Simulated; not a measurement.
# S4CdIn2, a composed functional: a self-consistent calculation at fixed positions

Program: an electronic-structure code (development build), plane waves with its own PAW datasets. The cell is a known structure type with other elements put in, at an estimated volume. It was generated, and needn't be a real material.

## Input

Lengths are in Å, energies in eV and positions fractional. Keys for the starting density, mixing and convergence are left out.

```yaml
crystal:
  lattice:
    - [0.0, 5.481544, 0.0]
    - [5.481544, 0.0, 0.0]
    - [2.740772, 2.740772, -5.61088]
  atoms:
    - { symbol: S, position: [0.367, 0.407, 0.726] }
    - { symbol: S, position: [0.593, 0.093, 0.274] }
    - { symbol: S, position: [0.907, 0.867, 0.726] }
    - { symbol: S, position: [0.133, 0.633, 0.274] }
    - { symbol: Cd, position: [0.0, 0.0, 0.0] }
    - { symbol: In, position: [0.75, 0.25, 0.5] }
    - { symbol: In, position: [0.5, 0.5, 0.0] }
kpoints:
  mp_grid: { grid: [4, 4, 3], shift: [0.0, 0.0, 0.0] }
magnetization:
  spin_polarized: false
scf:
  occupations: { method: fermi_dirac }
  lower_state_search: "off"
hamiltonian:
  pseudopotentials: { kind: paw }
  xc: { exchange: rpbe, correlation: pbe }
basis:
  ecutwfc: 420
```

## Result

- Free energy: -23101.1781 eV per cell, -3300.1683 eV per atom (its zero depends on the PAW datasets)
- Energy extrapolated to zero smearing: -23101.1781 eV per cell
- Valence electrons: 70
- k-points at the start of the run: 26
- Spin: not polarised

Electrons near each atom are the smooth valence density's integral over a sphere (radii in Å: S 1.32, Cd 1.40, In 1.40). The spheres may overlap, only waves up to 11 Å⁻¹ are summed, and the values aren't ionic charges.

| Atom | Electrons |
|---|---|
| S 1 | 5.39 |
| S 2 | 5.39 |
| S 3 | 5.39 |
| S 4 | 5.39 |
| Cd 5 | 18.88 |
| In 6 | 11.59 |
| In 7 | 11.54 |

Long-wave Fourier components of the smooth valence density, as the integral over the cell of the density times exp(-iG·r), in electrons:

| h k l | d, Å | Re | Im |
|---|---|---|---|
| 0 0 1 | 5.611 | 14.6 | 0.00 |
| 0 1 0 | 4.925 | 6.70 | -8.45 |
| 0 1 1 | 4.925 | 6.70 | 8.45 |
| 1 0 0 | 4.925 | 6.70 | 8.45 |
| 1 0 1 | 4.925 | 6.70 | -8.45 |
| 1 1 1 | 3.876 | 15.2 | 0.00 |
| 1 -1 0 | 3.876 | 15.2 | 0.00 |
| 1 1 0 | 3.189 | 29.9 | 11.5 |
| 1 1 2 | 3.189 | 29.9 | -11.5 |
| 1 -1 1 | 3.189 | 29.9 | 11.5 |
| 1 -1 -1 | 3.189 | 29.9 | -11.5 |
| 0 1 2 | 3.090 | 6.05 | -8.32 |
| 0 1 -1 | 3.090 | 6.05 | 8.32 |
| 1 0 2 | 3.090 | 6.05 | 8.32 |

This state isn't known to be the ground state.
